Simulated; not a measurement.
# B3N6NaSr4, r2SCAN: a self-consistent calculation at fixed positions

Program: an electronic-structure code (development build), plane waves with its own PAW datasets. The cell is a slab in vacuum. It was generated, and needn't be a real material.

## Input

Lengths are in Å, energies in eV and positions fractional. Keys for the starting density, mixing and convergence are left out.

```yaml
crystal:
  lattice:
    - [6.385418, 0.0, 0.0]
    - [-2.543423, 6.039063, 0.0]
    - [0.0, 0.0, 20.70099898]
  atoms:
    - { symbol: B, position: [0.330222, 0.843142, 0.45866915] }
    - { symbol: B, position: [0.054644, 0.109625, 0.58503119] }
    - { symbol: B, position: [0.828667, 0.33677, 0.46015702] }
    - { symbol: "N", position: [0.239857, 0.918433, 0.4106082] }
    - { symbol: "N", position: [0.883397, 0.930434, 0.58816803] }
    - { symbol: "N", position: [0.409771, 0.764028, 0.5049394] }
    - { symbol: "N", position: [0.231131, 0.266837, 0.58716279] }
    - { symbol: "N", position: [0.908936, 0.247518, 0.41680946] }
    - { symbol: "N", position: [0.71148, 0.426807, 0.51150278] }
    - { symbol: Na, position: [0.560443, 0.594996, 0.58916578] }
    - { symbol: Sr, position: [0.332669, 0.329336, 0.46411117] }
    - { symbol: Sr, position: [0.550402, 0.083608, 0.5851673] }
    - { symbol: Sr, position: [0.048606, 0.585477, 0.5893918] }
    - { symbol: Sr, position: [0.821651, 0.830878, 0.45997471] }
kpoints:
  mp_grid: { grid: [3, 3, 1], shift: [0.0, 0.5, 0.0] }
magnetization:
  spin_polarized: false
scf:
  occupations: { method: fermi_dirac, width: 0.134 }
  lower_state_search: "off"
hamiltonian:
  pseudopotentials: { kind: paw }
  xc: r2scan
efield:
  axis: 3
  dipole_correction: true
basis:
  ecutwfc: 500
```

## Result

- Free energy: -18496.3685 eV per cell, -1321.1692 eV per atom (its zero depends on the PAW datasets)
- Energy extrapolated to zero smearing: -18496.2760 eV per cell
- Valence electrons: 88
- k-points at the start of the run: 5
- Spin: not polarised

Electrons near each atom are the smooth valence density's integral over a sphere (radii in Å: B 1.15, N 1.02, Na 1.40, Sr 1.40). The spheres may overlap, only waves up to 11 Å⁻¹ are summed, and the values aren't ionic charges.

| Atom | Electrons |
|---|---|
| B 1 | 4.65 |
| B 2 | 5.34 |
| B 3 | 4.05 |
| N 4 | 4.95 |
| N 5 | 5.20 |
| N 6 | 5.19 |
| N 7 | 5.30 |
| N 8 | 5.04 |
| N 9 | 4.97 |
| Na 10 | 8.50 |
| Sr 11 | 8.07 |
| Sr 12 | 8.09 |
| Sr 13 | 8.05 |
| Sr 14 | 8.03 |

Long-wave Fourier components of the smooth valence density, as its integral over the cell times exp(-iG·r), in electrons:

| h k l | d, Å | Re | Im |
|---|---|---|---|
| 0 0 1 | 20.701 | -78.4 | 10.7 |
| 0 0 2 | 10.351 | 53.4 | -16.4 |
| 0 0 3 | 6.900 | -22.2 | 14.6 |
| 0 1 0 | 6.039 | -0.19 | 0.32 |
| 1 0 0 | 5.885 | -2.25 | 0.78 |
| 0 1 1 | 5.797 | -0.65 | -3.94 |
| 0 1 -1 | 5.797 | 2.08 | 2.98 |
| 1 0 1 | 5.660 | 1.06 | -3.97 |
| 1 0 -1 | 5.660 | 4.57 | 1.88 |
| 1 -1 0 | 5.388 | 6.60 | 0.62 |
| 0 1 2 | 5.216 | 0.25 | 6.69 |
| 0 1 -2 | 5.216 | -4.34 | -4.88 |
| 1 -1 1 | 5.214 | -7.19 | 2.29 |
| 1 -1 -1 | 5.214 | -5.14 | -3.26 |

This state isn't known to be the ground state.
